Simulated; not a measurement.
# Mn2Ge2O6Pt, PBE: a self-consistent calculation at fixed positions

Program: an electronic-structure code (development build), plane waves with its own PAW datasets. The cell is a crystal's, with a point defect. It was generated, and needn't be a real material.

## Input

Lengths are in Å, energies in eV and positions fractional. Keys for the starting density, mixing and convergence are left out.

```yaml
crystal:
  lattice:
    - [5.302218, 0.019186, -0.016337]
    - [-2.634493, 4.506947, 0.045517]
    - [-2.661125, 1.536982, 5.07168]
  atoms:
    - { symbol: Mn, position: [0.385309, 0.637768, 0.087186] }
    - { symbol: Mn, position: [0.633503, 0.309927, 0.927754] }
    - { symbol: Ge, position: [0.140967, 0.852507, 0.449009] }
    - { symbol: Ge, position: [0.84054, 0.151363, 0.518997] }
    - { symbol: O, position: [0.519319, 0.773458, 0.736963] }
    - { symbol: O, position: [0.191436, 0.063885, 0.721075] }
    - { symbol: O, position: [0.925492, 0.377305, 0.756486] }
    - { symbol: O, position: [0.475595, 0.223765, 0.29514] }
    - { symbol: O, position: [0.789731, 0.97505, 0.268473] }
    - { symbol: O, position: [0.043218, 0.55103, 0.265021] }
    - { symbol: Pt, position: [0.93318, 0.966384, 0.957828] }
  symmetry: { detect: false, time_reversal: true }
kpoints:
  mp_grid: { grid: [4, 4, 4], shift: [0.0, 0.5, 0.5] }
magnetization:
  spin_polarized: true
scf:
  occupations: { method: fermi_dirac }
  lower_state_search: "off"
hamiltonian:
  pseudopotentials: { kind: paw }
  xc: pbe
total_charge: 2
basis:
  ecutwfc: 420
```

## Result

- Free energy: -32332.9754 eV per cell, -2939.3614 eV per atom (its zero depends on the PAW datasets)
- Energy extrapolated to zero smearing: -32332.9132 eV per cell
- Valence electrons: 110
- k-points at the start of the run: 32
- Spin: collinear
- Total spin moment of the cell: about -0.3 μB

Electrons near each atom are the smooth valence density's integral over a sphere (radii in Å: Mn 1.40, Ge 1.40, O 0.95, Pt 1.40). The spheres may overlap, only waves up to 11 Å⁻¹ are summed, and the values aren't ionic charges. The spin moments are the program's own, from other spheres that don't overlap.

| Atom | Electrons | Spin moment, μB |
|---|---|---|
| Mn 1 | 13.91 | -3.99 |
| Mn 2 | 14.02 | 3.81 |
| Ge 3 | 13.17 | 0.00 |
| Ge 4 | 14.11 | -0.01 |
| O 5 | 5.64 | -0.01 |
| O 6 | 5.65 | -0.03 |
| O 7 | 5.69 | -0.01 |
| O 8 | 5.63 | -0.02 |
| O 9 | 5.68 | -0.02 |
| O 10 | 5.59 | 0.01 |
| Pt 11 | 17.43 | -0.07 |

Long-wave Fourier components of the smooth valence density, as its integral over the cell times exp(-iG·r), in electrons:

| h k l | d, Å | Re | Im |
|---|---|---|---|
| 0 0 1 | 5.051 | 9.79 | 0.65 |
| 1 0 0 | 4.394 | 10.9 | 8.38 |
| 1 -1 -1 | 4.381 | 12.1 | 1.36 |
| 0 1 0 | 4.309 | 17.2 | -2.53 |
| 1 0 -1 | 3.919 | -5.72 | 3.13 |
| 0 1 1 | 3.907 | -1.25 | 6.78 |
| 1 -1 0 | 3.882 | -3.73 | 5.70 |
| 1 -1 -2 | 2.933 | -18.6 | 0.04 |
| 1 0 1 | 2.925 | -20.2 | 7.12 |
| 0 1 -1 | 2.879 | -19.9 | -2.38 |
| 2 -1 -1 | 2.651 | 30.5 | -2.79 |
| 1 1 0 | 2.626 | 36.8 | 6.70 |
| 1 -2 -1 | 2.610 | 32.8 | -9.05 |
| 0 1 2 | 2.536 | 18.2 | 7.94 |

This state isn't known to be the ground state.
